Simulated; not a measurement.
# Eu2O2I2Ce2Pt2Si4, a composed functional: a self-consistent calculation at fixed positions

Program: an electronic-structure code (development build), plane waves with its own PAW datasets. The cell is a stack of two films. It was generated, and needn't be a real material.

## Input

Lengths are in Å, energies in eV and positions fractional. Keys for the starting density, mixing and convergence are left out.

```yaml
crystal:
  lattice:
    - [4.245431, -0.13173, 0.062322]
    - [0.130934, -4.233462, -0.048879]
    - [0.27703, 0.218594, 18.493836]
  atoms:
    - { symbol: Eu, position: [0.094593, 0.203569, 0.287483] }
    - { symbol: Eu, position: [0.642462, 0.631869, 0.176487] }
    - { symbol: O, position: [0.552365, 0.223711, 0.23592] }
    - { symbol: O, position: [0.204448, 0.671063, 0.232369] }
    - { symbol: I, position: [0.203266, 0.183034, 0.065139] }
    - { symbol: I, position: [0.707379, 0.719072, 0.392475] }
    - { symbol: Ce, position: [0.185572, 0.452644, 0.879001] }
    - { symbol: Ce, position: [0.708454, 0.897706, 0.59904] }
    - { symbol: Pt, position: [0.172984, 0.432234, 0.681678] }
    - { symbol: Pt, position: [0.667512, 0.928113, 0.809477] }
    - { symbol: Si, position: [0.687712, 0.447244, 0.737715] }
    - { symbol: Si, position: [0.099527, 0.949178, 0.743893] }
    - { symbol: Si, position: [0.152417, 0.488267, 0.543415] }
    - { symbol: Si, position: [0.702357, 0.894371, 0.932031] }
kpoints:
  mp_grid: { grid: [4, 4, 1], shift: [0.0, 0.0, 0.5] }
magnetization:
  spin_polarized: false
scf:
  occupations: { method: fermi_dirac }
  lower_state_search: "off"
hamiltonian:
  pseudopotentials: { kind: paw }
  xc: { exchange: { pbe: 0.78, rpbe: 0.22 }, correlation: pbe }
basis:
  ecutwfc: 420
```

## Result

- Free energy: -74455.3527 eV per cell, -5318.2395 eV per atom (its zero depends on the PAW datasets)
- Energy extrapolated to zero smearing: -74454.3432 eV per cell
- Valence electrons: 156
- k-points at the start of the run: 10
- Spin: not polarised

Electrons near each atom are the smooth valence density's integral over a sphere (radii in Å: Eu 1.40, O 0.95, I 1.40, Ce 1.40, Pt 1.40, Si 1.40). The spheres may overlap, only waves up to 11 Å⁻¹ are summed, and the values aren't ionic charges.

| Atom | Electrons |
|---|---|
| Eu 1 | 14.82 |
| Eu 2 | 14.93 |
| O 3 | 5.70 |
| O 4 | 5.68 |
| I 5 | 15.08 |
| I 6 | 15.11 |
| Ce 7 | 9.31 |
| Ce 8 | 9.32 |
| Pt 9 | 17.35 |
| Pt 10 | 17.46 |
| Si 11 | 3.85 |
| Si 12 | 3.97 |
| Si 13 | 3.13 |
| Si 14 | 3.34 |

Long-wave Fourier components of the smooth valence density, as its integral over the cell times exp(-iG·r), in electrons:

| h k l | d, Å | Re | Im |
|---|---|---|---|
| 0 0 1 | 18.484 | 4.42 | -2.27 |
| 0 0 2 | 9.242 | -41.8 | -4.52 |
| 0 0 3 | 6.161 | 0.77 | 1.11 |
| 0 0 4 | 4.621 | -8.54 | -4.22 |
| 1 0 0 | 4.238 | 1.44 | 0.58 |
| 0 1 0 | 4.226 | -5.45 | 1.36 |
| 1 0 1 | 4.159 | -2.67 | -10.2 |
| 0 1 -1 | 4.142 | 8.51 | -16.6 |
| 1 0 -1 | 4.103 | -4.14 | -15.1 |
| 0 1 1 | 4.098 | 3.27 | -8.63 |
| 1 0 2 | 3.898 | -16.4 | -2.68 |
| 0 1 -2 | 3.880 | 17.4 | -9.04 |
| 0 1 2 | 3.808 | -5.27 | 11.9 |
| 1 0 -2 | 3.808 | 18.4 | -0.68 |

This state isn't known to be the ground state.
